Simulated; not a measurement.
# Tm2Ge4, PBE: a self-consistent calculation at fixed positions

Program: an electronic-structure code (development build), plane waves with its own PAW datasets. The cell matches entry 4001134 of the Crystallography Open Database, at 1.009 times its volume per atom.

## Input

Lengths are in Å, energies in eV and positions fractional. Keys for the starting density, mixing and convergence are left out.

```yaml
crystal:
  lattice:
    - [2.00418776, 7.88186826, 0.0]
    - [2.00418776, -7.88186826, 0.0]
    - [0.0, 0.0, -3.87138676]
  atoms:
    - { symbol: Tm, position: [0.10358, 0.89642, 0.75], spin: 2.0 }
    - { symbol: Tm, position: [0.89642, 0.10358, 0.25], spin: 2.0 }
    - { symbol: Ge, position: [0.7473, 0.2527, 0.75] }
    - { symbol: Ge, position: [0.2527, 0.7473, 0.25] }
    - { symbol: Ge, position: [0.44727, 0.55273, 0.75] }
    - { symbol: Ge, position: [0.55273, 0.44727, 0.25] }
kpoints:
  mp_grid: { grid: [5, 5, 5], shift: [0.0, 0.0, 0.0] }
magnetization:
  spin_polarized: true
scf:
  occupations: { method: gaussian, width: 0.0396 }
hamiltonian:
  pseudopotentials: { kind: paw }
  xc: pbe
basis:
  ecutwfc: 420
```

## Result

- Free energy: -43005.6975 eV per cell, -7167.6163 eV per atom (its zero depends on the PAW datasets)
- Energy extrapolated to zero smearing: -43005.6875 eV per cell
- Valence electrons: 102
- k-points at the start of the run: 63 (the crystal's symmetry wasn't imposed)
- Spin: collinear
- Total spin moment of the cell: about 2.8 μB

Electrons near each atom are the smooth valence density's integral over a sphere (radii in Å: Tm 1.40, Ge 1.40). The spheres may overlap, only waves up to 11 Å⁻¹ are summed, and the values aren't ionic charges. The spin moments are the program's own, from other spheres that don't overlap.

| Atom | Electrons | Spin moment, μB |
|---|---|---|
| Tm 1 | 20.92 | 1.45 |
| Tm 2 | 20.92 | 1.46 |
| Ge 3 | 12.85 | -0.01 |
| Ge 4 | 12.85 | -0.01 |
| Ge 5 | 13.11 | -0.01 |
| Ge 6 | 13.11 | -0.01 |

Long-wave Fourier components of the smooth valence density, as its integral over the cell times exp(-iG·r), in electrons:

| h k l | d, Å | Re | Im |
|---|---|---|---|
| 1 -1 0 | 7.882 | 5.88 | 0.00 |
| 2 -2 0 | 3.941 | -3.54 | 0.00 |
| 0 1 0 | 3.885 | 7.29 | 0.00 |
| 1 0 0 | 3.885 | 7.28 | 0.00 |
| 1 -1 1 | 3.475 | 20.5 | 0.01 |
| 1 -1 -1 | 3.475 | -20.5 | 0.00 |
| 1 -2 0 | 3.187 | -21.9 | -0.01 |
| 2 -1 0 | 3.187 | -22.0 | 0.00 |
| 2 -2 1 | 2.762 | -3.87 | 0.00 |
| 2 -2 -1 | 2.762 | 3.86 | 0.00 |
| 0 1 1 | 2.742 | -5.64 | 0.00 |
| 0 1 -1 | 2.742 | 5.65 | 0.00 |
| 1 0 1 | 2.742 | 5.65 | 0.00 |
| 1 0 -1 | 2.742 | -5.65 | 0.01 |

A later search on this cell and these settings reached a state 1.6 meV per atom lower, so the state above isn't the ground state. An open f shell has many self-consistent states, and a run often ends in a higher one.
